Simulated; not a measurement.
# NiNaBa4O8, a composed functional: a self-consistent calculation at fixed positions

Program: an electronic-structure code (development build), plane waves with its own PAW datasets. The cell is a known structure type with other elements put in, then strained and with its atoms displaced. It was generated, and needn't be a real material.

## Input

Lengths are in Å, energies in eV and positions fractional. Keys for the starting density, mixing and convergence are left out.

```yaml
crystal:
  lattice:
    - [-0.008664, 5.91561, -0.015111]
    - [5.944293, -0.008664, -0.006513]
    - [2.976254, 2.973055, -7.67838]
  atoms:
    - { symbol: Ni, position: [0.997711, 0.002861, 0.001257] }
    - { symbol: Na, position: [0.50178, 0.500177, 0.999568] }
    - { symbol: Ba, position: [0.622161, 0.124331, 0.759978] }
    - { symbol: Ba, position: [0.118979, 0.619792, 0.764502] }
    - { symbol: Ba, position: [0.377069, 0.885317, 0.23355] }
    - { symbol: Ba, position: [0.886035, 0.377081, 0.231145] }
    - { symbol: O, position: [0.345758, 0.349189, 0.302493] }
    - { symbol: O, position: [0.651353, 0.655162, 0.70075] }
    - { symbol: O, position: [0.258766, 0.261879, 0.482572] }
    - { symbol: O, position: [0.741392, 0.744657, 0.51431] }
    - { symbol: O, position: [0.234539, 0.236505, 0.99754] }
    - { symbol: O, position: [0.23661, 0.767435, 0.001387] }
    - { symbol: O, position: [0.768509, 0.770823, 0.000873] }
    - { symbol: O, position: [0.763165, 0.230049, 0.00392] }
kpoints:
  mp_grid: { grid: [3, 3, 3], shift: [0.5, 0.5, 0.0] }
magnetization:
  spin_polarized: false
scf:
  occupations: { method: fermi_dirac }
  lower_state_search: "off"
hamiltonian:
  pseudopotentials: { kind: paw }
  xc: { exchange: r2scan, correlation: pbe }
basis:
  ecutwfc: 500
```

## Result

- Free energy: -35742.8422 eV per cell, -2553.0602 eV per atom (its zero depends on the PAW datasets)
- Energy extrapolated to zero smearing: -35742.6974 eV per cell
- Valence electrons: 115
- k-points at the start of the run: 14
- Spin: not polarised

Electrons near each atom are the smooth valence density's integral over a sphere (radii in Å: Ni 1.38, Na 1.40, Ba 1.40, O 0.95). The spheres may overlap, only waves up to 11 Å⁻¹ are summed, and the values aren't ionic charges.

| Atom | Electrons |
|---|---|
| Ni 1 | 18.00 |
| Na 2 | 8.66 |
| Ba 3 | 7.33 |
| Ba 4 | 7.33 |
| Ba 5 | 7.34 |
| Ba 6 | 7.34 |
| O 7 | 5.78 |
| O 8 | 5.71 |
| O 9 | 5.72 |
| O 10 | 5.64 |
| O 11 | 5.66 |
| O 12 | 5.64 |
| O 13 | 5.65 |
| O 14 | 5.66 |

Long-wave Fourier components of the smooth valence density, as its integral over the cell times exp(-iG·r), in electrons:

| h k l | d, Å | Re | Im |
|---|---|---|---|
| 0 0 1 | 7.668 | 37.2 | -0.28 |
| 0 1 1 | 5.547 | 3.33 | -0.68 |
| 0 1 0 | 5.538 | 3.90 | -0.56 |
| 1 0 1 | 5.529 | 3.28 | -0.14 |
| 1 0 0 | 5.510 | 3.73 | 0.09 |
| 1 -1 0 | 4.199 | 22.1 | 1.01 |
| 1 1 1 | 4.187 | 22.1 | -0.32 |
| 0 1 2 | 3.880 | 20.5 | -0.75 |
| 1 0 2 | 3.877 | 21.0 | 0.10 |
| 0 1 -1 | 3.872 | 21.0 | 0.09 |
| 1 0 -1 | 3.858 | 21.0 | 0.64 |
| 0 0 2 | 3.834 | 25.4 | -0.75 |
| 1 -1 1 | 3.686 | 7.37 | 0.39 |
| 1 1 2 | 3.683 | 7.05 | -0.30 |

This state isn't known to be the ground state.
